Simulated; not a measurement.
# Au2ErSi2, PBE: a self-consistent calculation at fixed positions

Program: an electronic-structure code (development build), plane waves with its own PAW datasets. The cell matches entry 1510395 of the Crystallography Open Database, at 1.001 times its volume per atom.

## Input

Lengths are in Å, energies in eV and positions fractional. Keys for the starting density, mixing and convergence are left out.

```yaml
crystal:
  lattice:
    - [0.0, 4.245752, 0.0]
    - [4.245752, 0.0, 0.0]
    - [2.122876, 2.122876, -5.087099]
  atoms:
    - { symbol: Au, position: [0.75, 0.25, 0.5] }
    - { symbol: Au, position: [0.25, 0.75, 0.5] }
    - { symbol: Er, position: [0.0, 0.0, 0.0] }
    - { symbol: Si, position: [0.39, 0.39, 0.22] }
    - { symbol: Si, position: [0.61, 0.61, 0.78] }
kpoints:
  mp_grid: { grid: [5, 5, 4], shift: [0.0, 0.0, 0.0] }
magnetization:
  spin_polarized: false
scf:
  occupations: { method: fermi_dirac }
  lower_state_search: "off"
hamiltonian:
  pseudopotentials: { kind: paw }
  xc: pbe
basis:
  ecutwfc: 420
```

## Result

- Free energy: -39659.1003 eV per cell, -7931.8201 eV per atom (its zero depends on the PAW datasets)
- Energy extrapolated to zero smearing: -39658.8101 eV per cell
- Valence electrons: 68
- k-points at the start of the run: 33
- Spin: not polarised

Electrons near each atom are the smooth valence density's integral over a sphere (radii in Å: Au 1.40, Er 1.40, Si 1.40). The spheres may overlap, only waves up to 11 Å⁻¹ are summed, and the values aren't ionic charges.

| Atom | Electrons |
|---|---|
| Au 1 | 18.03 |
| Au 2 | 18.03 |
| Er 3 | 19.96 |
| Si 4 | 3.65 |
| Si 5 | 3.65 |

Long-wave Fourier components of the smooth valence density, as the integral over the cell of the density times exp(-iG·r), in electrons:

| h k l | d, Å | Re | Im |
|---|---|---|---|
| 0 0 1 | 5.087 | -12.2 | 0.00 |
| 0 1 0 | 3.918 | 13.9 | 0.00 |
| 0 1 1 | 3.918 | 13.9 | 0.00 |
| 1 0 0 | 3.918 | 13.9 | 0.00 |
| 1 0 1 | 3.918 | 13.9 | 0.00 |
| 1 1 1 | 3.002 | -6.76 | 0.00 |
| 1 -1 0 | 3.002 | -6.76 | 0.00 |
| 0 1 2 | 2.650 | 13.9 | 0.00 |
| 0 1 -1 | 2.650 | 13.9 | 0.00 |
| 1 0 2 | 2.650 | 13.9 | 0.00 |
| 1 0 -1 | 2.650 | 13.9 | 0.00 |
| 1 1 0 | 2.586 | 33.5 | 0.00 |
| 1 1 2 | 2.586 | 33.5 | 0.00 |
| 1 -1 1 | 2.586 | 33.5 | 0.00 |

This state isn't known to be the ground state. Spin polarisation was switched off, and a magnetic state may lie much lower.
